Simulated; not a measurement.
# Ba2Br2Cl2, ωPBEh: a self-consistent calculation at fixed positions

Program: an electronic-structure code (development build), plane waves with its own PAW datasets. The cell is a known structure type with other elements put in, then strained and with its atoms displaced. It was generated, and needn't be a real material.

## Input

Lengths are in Å, energies in eV and positions fractional. Keys for the starting density, mixing and convergence are left out.

```yaml
crystal:
  lattice:
    - [4.728507, -0.014484, 0.003811]
    - [-0.014484, 4.869036, -0.053141]
    - [0.00629, -0.087716, 7.94416]
  atoms:
    - { symbol: Ba, position: [0.2501, 0.254576, 0.194766] }
    - { symbol: Ba, position: [0.739787, 0.729809, 0.810807] }
    - { symbol: Br, position: [0.254504, 0.228763, 0.665725] }
    - { symbol: Br, position: [0.715542, 0.749913, 0.353584] }
    - { symbol: Cl, position: [0.751238, 0.264369, 0.007864] }
    - { symbol: Cl, position: [0.22532, 0.749095, 0.990337] }
kpoints:
  mp_grid: { grid: [3, 2, 2], shift: [0, 0, 0] }
magnetization:
  spin_polarized: false
scf:
  occupations: { method: fermi_dirac }
hamiltonian:
  pseudopotentials: { kind: paw }
  xc: wpbeh
basis:
  ecutwfc: 420
```

## Result

The hybrid ran on the mesh above. Its free energy and density were then corrected to a 4×4×3 mesh, by adding the change that a PBE run showed between the two meshes.

- Free energy: -19644.9173 eV per cell, -3274.1529 eV per atom (its zero depends on the PAW datasets)
- Valence electrons: 48
- k-points at the start of the run: 8
- Spin: not polarised

Electrons near each atom are the smooth valence density's integral over a sphere (radii in Å: Ba 1.40, Br 1.40, Cl 1.28). The spheres may overlap, only waves up to 11 Å⁻¹ are summed, and the values aren't ionic charges.

| Atom | Electrons |
|---|---|
| Ba 1 | 7.38 |
| Ba 2 | 7.40 |
| Br 3 | 6.10 |
| Br 4 | 6.09 |
| Cl 5 | 6.40 |
| Cl 6 | 6.40 |

Long-wave Fourier components of the smooth valence density, as its integral over the cell times exp(-iG·r), in electrons:

| h k l | d, Å | Re | Im |
|---|---|---|---|
| 0 0 1 | 7.943 | 11.6 | 0.41 |
| 0 1 0 | 4.868 | -0.81 | 0.03 |
| 1 0 0 | 4.728 | -0.77 | -0.06 |
| 0 1 -1 | 4.192 | 1.97 | -0.36 |
| 0 1 1 | 4.111 | -4.09 | -0.23 |
| 1 0 1 | 4.066 | -0.64 | 0.24 |
| 1 0 -1 | 4.060 | 3.28 | -0.54 |
| 0 0 2 | 3.971 | -1.31 | 0.77 |
| 1 -1 0 | 3.402 | 7.13 | -0.92 |
| 1 1 0 | 3.382 | -7.01 | -1.55 |
| 1 -1 1 | 3.146 | -7.02 | -0.94 |
| 1 1 -1 | 3.127 | 7.83 | 0.69 |
| 0 1 -2 | 3.111 | 11.2 | 1.45 |
| 1 -1 -1 | 3.109 | -9.46 | -1.23 |

This state isn't known to be the ground state.
